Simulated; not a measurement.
# CdN2Br2, a composed functional: a self-consistent calculation at fixed positions

Program: an electronic-structure code (development build), plane waves with its own PAW datasets. The cell matches entry 9008057 of the Crystallography Open Database, at 1.003 times its volume per atom.

## Input

Lengths are in Å, energies in eV and positions fractional. Keys for the starting density, mixing and convergence are left out.

```yaml
crystal:
  lattice:
    - [-4.13445248, 0.0, 0.0]
    - [0.0, -4.2796088, 4.2796088]
    - [0.0, 4.2796088, 4.2796088]
  atoms:
    - { symbol: Cd, position: [0.0, 0.0, 0.0] }
    - { symbol: "N", position: [0.0, 0.75, 0.25] }
    - { symbol: "N", position: [0.0, 0.25, 0.75] }
    - { symbol: Br, position: [0.5, 0.233, 0.233] }
    - { symbol: Br, position: [0.5, 0.767, 0.767] }
kpoints:
  mp_grid: { grid: [4, 3, 3], shift: [0.0, 0.5, 0.5] }
magnetization:
  spin_polarized: false
scf:
  occupations: { method: gaussian, width: 0.174 }
  lower_state_search: "off"
hamiltonian:
  pseudopotentials: { kind: paw }
  xc: { exchange: { rpw86: 0.58, slater: 0.42 }, correlation: lyp }
basis:
  ecutwfc: 420
```

## Result

- Free energy: -14445.1444 eV per cell, -2889.0289 eV per atom (its zero depends on the PAW datasets)
- Energy extrapolated to zero smearing: -14445.0133 eV per cell
- Valence electrons: 44
- k-points at the start of the run: 12
- Spin: not polarised

Electrons near each atom are the smooth valence density's integral over a sphere (radii in Å: Cd 1.40, N 1.02, Br 1.40). The spheres may overlap, only waves up to 11 Å⁻¹ are summed, and the values aren't ionic charges.

| Atom | Electrons |
|---|---|
| Cd 1 | 18.77 |
| N 2 | 4.15 |
| N 3 | 4.15 |
| Br 4 | 5.81 |
| Br 5 | 5.81 |

Long-wave Fourier components of the smooth valence density, as its integral over the cell times exp(-iG·r), in electrons:

| h k l | d, Å | Re | Im |
|---|---|---|---|
| 0 0 1 | 6.052 | 18.8 | 0.00 |
| 0 1 0 | 6.052 | 18.8 | 0.00 |
| 0 1 1 | 4.280 | 15.3 | 0.00 |
| 0 1 -1 | 4.280 | 16.8 | 0.00 |
| 1 0 0 | 4.135 | 15.0 | 0.00 |
| 1 0 1 | 3.414 | 13.7 | 0.00 |
| 1 0 -1 | 3.414 | 13.7 | 0.00 |
| 1 1 0 | 3.414 | 13.7 | 0.00 |
| 1 -1 0 | 3.414 | 13.7 | 0.00 |
| 0 0 2 | 3.026 | 1.64 | 0.00 |
| 0 2 0 | 3.026 | 1.64 | 0.00 |
| 1 1 1 | 2.974 | 25.0 | 0.00 |
| 1 1 -1 | 2.974 | 1.59 | 0.00 |
| 1 -1 1 | 2.974 | 1.59 | 0.00 |

This state isn't known to be the ground state.
